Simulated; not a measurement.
# Sn2Au2Y2, PBE with spin-orbit coupling: a self-consistent calculation at fixed positions

Program: an electronic-structure code (development build), plane waves with its own PAW datasets. The cell is a known structure type with other elements put in, then strained and with its atoms displaced. It was generated, and needn't be a real material.

## Input

Lengths are in Å, energies in eV and positions fractional. Keys for the starting density, mixing and convergence are left out.

```yaml
crystal:
  lattice:
    - [2.275281, 3.979871, 0.032639]
    - [-2.309134, 3.999416, -0.000628]
    - [0.055132, 0.030629, 7.532556]
  atoms:
    - { symbol: Sn, position: [0.346786, 0.321832, 0.815058] }
    - { symbol: Sn, position: [0.699753, 0.714415, 0.280298] }
    - { symbol: Au, position: [0.362513, 0.318863, 0.23561] }
    - { symbol: Au, position: [0.624112, 0.672921, 0.754322] }
    - { symbol: "Y", position: [0.0055, 0.0065, 0.000757] }
    - { symbol: "Y", position: [0.013847, 0.0266, 0.548038] }
kpoints:
  mp_grid: { grid: [5, 5, 3], shift: [0.5, 0.0, 0.0] }
magnetization:
  noncollinear: true
  spin_orbit: true
scf:
  occupations: { method: cold, width: 0.0275 }
hamiltonian:
  pseudopotentials: { kind: paw_fr }
  xc: pbe
basis:
  ecutwfc: 420
```

## Result

- Free energy: -46128.7790 eV per cell, -7688.1298 eV per atom (its zero depends on the PAW datasets)
- Energy extrapolated to zero smearing: -46128.7790 eV per cell
- Valence electrons: 88
- k-points at the start of the run: 38
- Spin: spinor wavefunctions, with every site's spin moment under 0.01 μB

Electrons near each atom are the smooth valence density's integral over a sphere (radii in Å: Sn 1.40, Au 1.40, Y 1.40). The spheres may overlap, only waves up to 11 Å⁻¹ are summed, and the values aren't ionic charges.

| Atom | Electrons |
|---|---|
| Sn 1 | 12.57 |
| Sn 2 | 12.49 |
| Au 3 | 18.02 |
| Au 4 | 18.06 |
| Y 5 | 8.93 |
| Y 6 | 8.82 |

Long-wave Fourier components of the smooth valence density, as the integral over the cell of the density times exp(-iG·r), in electrons:

| h k l | d, Å | Re | Im |
|---|---|---|---|
| 0 0 1 | 7.532 | 5.13 | 1.99 |
| 0 1 0 | 3.990 | -5.63 | -1.01 |
| 1 1 0 | 3.989 | -10.2 | 0.64 |
| 1 0 0 | 3.960 | -14.6 | -0.35 |
| 0 0 2 | 3.766 | -31.1 | 5.17 |
| 0 1 -1 | 3.538 | 5.44 | -4.59 |
| 1 1 1 | 3.537 | 12.7 | 13.0 |
| 1 0 1 | 3.529 | -5.82 | -6.16 |
| 1 1 -1 | 3.514 | -13.5 | -1.18 |
| 0 1 1 | 3.513 | -8.37 | -5.63 |
| 1 0 -1 | 3.481 | 1.30 | -3.98 |
| 1 0 2 | 2.752 | 27.9 | -8.26 |
| 0 1 -2 | 2.750 | 22.1 | 2.29 |
| 1 1 2 | 2.750 | 22.6 | -8.62 |

This state isn't known to be the ground state.
